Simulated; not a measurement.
# SnMnF5S, r2SCAN +U with spin-orbit coupling: a self-consistent calculation at fixed positions

Program: an electronic-structure code (development build), plane waves with its own PAW datasets. The cell is a crystal's, with a point defect. It was generated, and needn't be a real material.

## Input

Lengths are in Å, energies in eV and positions fractional. Keys for the starting density, mixing and convergence are left out.

```yaml
crystal:
  lattice:
    - [2.854277, 4.996636, 0.006764]
    - [-2.889185, 5.016791, -0.01696]
    - [0.032299, -3.342936, 5.028828]
  atoms:
    - { symbol: Sn, position: [0.026207, 0.986146, 0.049146] }
    - { symbol: Mn, position: [0.498992, 0.478451, 0.500525], spin: 4.5, spin_axis: [0.00535, -0.55359, 0.83277] }
    - { symbol: F, position: [0.448719, 0.807351, 0.27155] }
    - { symbol: F, position: [0.025272, 0.428881, 0.239167] }
    - { symbol: F, position: [0.807632, 0.059232, 0.270727] }
    - { symbol: F, position: [0.581463, 0.183478, 0.747971] }
    - { symbol: F, position: [0.974, 0.578371, 0.77354] }
    - { symbol: S, position: [0.207554, 0.945452, 0.74057] }
kpoints:
  mp_grid: { grid: [4, 4, 4], shift: [0.0, 0.5, 0.0] }
magnetization:
  noncollinear: true
  spin_orbit: true
scf:
  occupations: { method: fermi_dirac }
hamiltonian:
  pseudopotentials: { kind: paw_fr }
  xc: r2scan
  hubbard:
    projectors: all-electron-ortho-atomic
    sites: [{ species: Mn, l: d, u: 3.83, j: 0.96 }]
total_charge: -2
basis:
  ecutwfc: 500
```

## Result

- Free energy: -14877.0115 eV per cell, -1859.6264 eV per atom (its zero depends on the PAW datasets)
- Energy extrapolated to zero smearing: -14876.9762 eV per cell
- Valence electrons: 72
- k-points at the start of the run: 64
- Spin: spinor wavefunctions
- Total spin moment of the cell: about (0.0, -2.6, 3.9) μB

Electrons near each atom are the smooth valence density's integral over a sphere (radii in Å: Sn 1.40, Mn 1.40, F 0.96, S 1.32). The spheres may overlap, only waves up to 11 Å⁻¹ are summed, and the values aren't ionic charges. The spin moments are the program's own, under a smooth weight round each atom that overlaps its neighbours', so an atom can show some of a neighbour's spin and they needn't add up to the total.

| Atom | Electrons | Spin moment (x, y, z), μB |
|---|---|---|
| Sn 1 | 12.36 | 0.00, 0.05, -0.07 |
| Mn 2 | 13.57 | 0.02, -2.42, 3.63 |
| F 3 | 6.73 | 0.00, 0.01, -0.01 |
| F 4 | 6.71 | 0.00, -0.01, 0.01 |
| F 5 | 6.76 | 0.00, 0.00, -0.01 |
| F 6 | 6.70 | 0.00, -0.01, 0.02 |
| F 7 | 6.72 | 0.00, 0.00, 0.00 |
| S 8 | 5.47 | 0.00, 0.02, -0.03 |

Eigenvalues of the Hubbard occupation matrices (spin and orbital together):

- Mn 2 3d: 0.01 0.03 0.03 0.04 0.09 0.99 1.00 1.00 1.00 1.00

Long-wave Fourier components of the smooth valence density, as its integral over the cell times exp(-iG·r), in electrons:

| h k l | d, Å | Re | Im |
|---|---|---|---|
| 0 0 1 | 5.025 | -2.83 | -4.90 |
| 1 1 -1 | 4.754 | 4.51 | 1.82 |
| 0 1 0 | 4.732 | 1.97 | -1.07 |
| 1 0 0 | 4.726 | 2.58 | 0.98 |
| 0 1 -1 | 4.181 | 16.2 | 6.58 |
| 1 1 0 | 4.167 | 16.5 | 2.43 |
| 1 0 -1 | 4.136 | 20.7 | 2.15 |
| 1 1 -2 | 3.014 | 22.3 | 3.70 |
| 1 0 1 | 3.011 | 20.6 | -4.86 |
| 0 1 1 | 2.997 | 18.2 | -2.82 |
| 1 2 -1 | 2.895 | 8.95 | 7.74 |
| 2 1 -1 | 2.877 | 2.51 | 1.62 |
| 1 -1 0 | 2.872 | 0.71 | 0.50 |
| 0 1 -2 | 2.591 | -3.49 | 3.58 |

This state isn't known to be the ground state.
